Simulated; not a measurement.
# Lu2Si2Au2, PBE: a self-consistent calculation at fixed positions

Program: an electronic-structure code (development build), plane waves with its own PAW datasets. The cell matches entry 1510227 of the Crystallography Open Database, at 0.982 times its volume per atom.

## Input

Lengths are in Å, energies in eV and positions fractional. Keys for the starting density, mixing and convergence are left out.

```yaml
crystal:
  lattice:
    - [2.120354, 3.67256, 0.0]
    - [-2.120354, 3.67256, 0.0]
    - [0.0, 0.0, 7.106937]
  atoms:
    - { symbol: Lu, position: [0.0, 0.0, 0.0] }
    - { symbol: Lu, position: [0.0, 0.0, 0.5] }
    - { symbol: Si, position: [0.3333, 0.3334, 0.295] }
    - { symbol: Si, position: [0.3334, 0.3333, 0.705] }
    - { symbol: Au, position: [0.6667, 0.6666, 0.222] }
    - { symbol: Au, position: [0.6666, 0.6667, 0.778] }
kpoints:
  mp_grid: { grid: [5, 5, 3], shift: [0.0, 0.0, 0.0] }
magnetization:
  spin_polarized: false
scf:
  occupations: { method: fermi_dirac }
  lower_state_search: "off"
hamiltonian:
  pseudopotentials: { kind: paw }
  xc: pbe
basis:
  ecutwfc: 420
```

## Result

- Free energy: -57039.5876 eV per cell, -9506.5979 eV per atom (its zero depends on the PAW datasets)
- Energy extrapolated to zero smearing: -57039.5633 eV per cell
- Valence electrons: 96
- k-points at the start of the run: 24
- Spin: not polarised

Electrons near each atom are the smooth valence density's integral over a sphere (radii in Å: Lu 1.40, Si 1.40, Au 1.40). The spheres may overlap, only waves up to 11 Å⁻¹ are summed, and the values aren't ionic charges.

| Atom | Electrons |
|---|---|
| Lu 1 | 22.94 |
| Lu 2 | 23.02 |
| Si 3 | 3.59 |
| Si 4 | 3.59 |
| Au 5 | 18.14 |
| Au 6 | 18.14 |

Long-wave Fourier components of the smooth valence density, as the integral over the cell of the density times exp(-iG·r), in electrons:

| h k l | d, Å | Re | Im |
|---|---|---|---|
| 0 0 1 | 7.107 | 4.24 | 0.00 |
| 0 1 0 | 3.673 | 22.8 | 20.6 |
| 1 0 0 | 3.673 | 22.8 | 20.6 |
| 1 1 0 | 3.673 | 22.8 | -20.6 |
| 0 0 2 | 3.554 | 9.90 | 0.00 |
| 0 1 1 | 3.263 | -1.82 | 4.51 |
| 0 1 -1 | 3.263 | -1.82 | 4.49 |
| 1 0 1 | 3.263 | -1.82 | 4.49 |
| 1 0 -1 | 3.263 | -1.82 | 4.51 |
| 1 1 1 | 3.263 | -1.82 | -4.50 |
| 1 1 -1 | 3.263 | -1.82 | -4.50 |
| 0 1 2 | 2.554 | 40.6 | -15.2 |
| 0 1 -2 | 2.554 | 40.6 | -15.2 |
| 1 0 2 | 2.554 | 40.6 | -15.2 |

This state isn't known to be the ground state.
